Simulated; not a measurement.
# F6MnCs, a composed functional: a self-consistent calculation at fixed positions

Program: an electronic-structure code (development build), plane waves with its own PAW datasets. The cell is a known structure type with other elements put in, at an estimated volume. It was generated, and needn't be a real material.

## Input

Lengths are in Å, energies in eV and positions fractional. Keys for the starting density, mixing and convergence are left out.

```yaml
crystal:
  lattice:
    - [3.93526736, 2.27203131, 2.71938887]
    - [-3.93526736, 2.27203131, 2.71938887]
    - [0.0, -4.54405356, 2.71938887]
  atoms:
    - { symbol: F, position: [0.1926, 0.9201, 0.2905] }
    - { symbol: F, position: [0.2905, 0.1926, 0.9201] }
    - { symbol: F, position: [0.9201, 0.2905, 0.1926] }
    - { symbol: F, position: [0.8074, 0.0799, 0.7095] }
    - { symbol: F, position: [0.7095, 0.8074, 0.0799] }
    - { symbol: F, position: [0.0799, 0.7095, 0.8074] }
    - { symbol: Mn, position: [0.0, 0.0, 0.0] }
    - { symbol: Cs, position: [0.5, 0.5, 0.5] }
kpoints:
  mp_grid: { grid: [4, 4, 4], shift: [0.5, 0.5, 0.5] }
magnetization:
  spin_polarized: false
scf:
  occupations: { method: methfessel_paxton, width: 0.061 }
  lower_state_search: "off"
hamiltonian:
  pseudopotentials: { kind: paw }
  xc: { exchange: r2scan, correlation: pbe }
basis:
  ecutwfc: 500
```

## Result

- Free energy: -14447.8409 eV per cell, -1805.9801 eV per atom (its zero depends on the PAW datasets)
- Energy extrapolated to zero smearing: -14447.8369 eV per cell
- Valence electrons: 66
- k-points at the start of the run: 12
- Spin: not polarised

Electrons near each atom are the smooth valence density's integral over a sphere (radii in Å: F 0.96, Mn 1.40, Cs 1.40). The spheres may overlap, only waves up to 11 Å⁻¹ are summed, and the values aren't ionic charges.

| Atom | Electrons |
|---|---|
| F 1 | 6.65 |
| F 2 | 6.65 |
| F 3 | 6.65 |
| F 4 | 6.65 |
| F 5 | 6.65 |
| F 6 | 6.65 |
| Mn 7 | 15.68 |
| Cs 8 | 6.69 |

Long-wave Fourier components of the smooth valence density, as its integral over the cell times exp(-iG·r), in electrons:

| h k l | d, Å | Re | Im |
|---|---|---|---|
| 0 0 1 | 5.231 | 19.4 | 0.00 |
| 0 1 0 | 5.231 | 19.4 | 0.00 |
| 1 0 0 | 5.231 | 19.4 | 0.00 |
| 0 1 -1 | 3.935 | 15.9 | 0.00 |
| 1 0 -1 | 3.935 | 15.9 | 0.00 |
| 1 -1 0 | 3.935 | 15.9 | 0.00 |
| 0 1 1 | 3.500 | 14.9 | 0.00 |
| 1 0 1 | 3.500 | 14.9 | 0.00 |
| 1 1 0 | 3.500 | 14.9 | 0.00 |
| 1 1 -1 | 3.145 | 12.6 | 0.00 |
| 1 -1 1 | 3.145 | 12.6 | 0.00 |
| 1 -1 -1 | 3.145 | 12.6 | 0.00 |
| 1 1 1 | 2.719 | -18.3 | 0.00 |
| 0 0 2 | 2.615 | 0.40 | 0.00 |

This state isn't known to be the ground state.
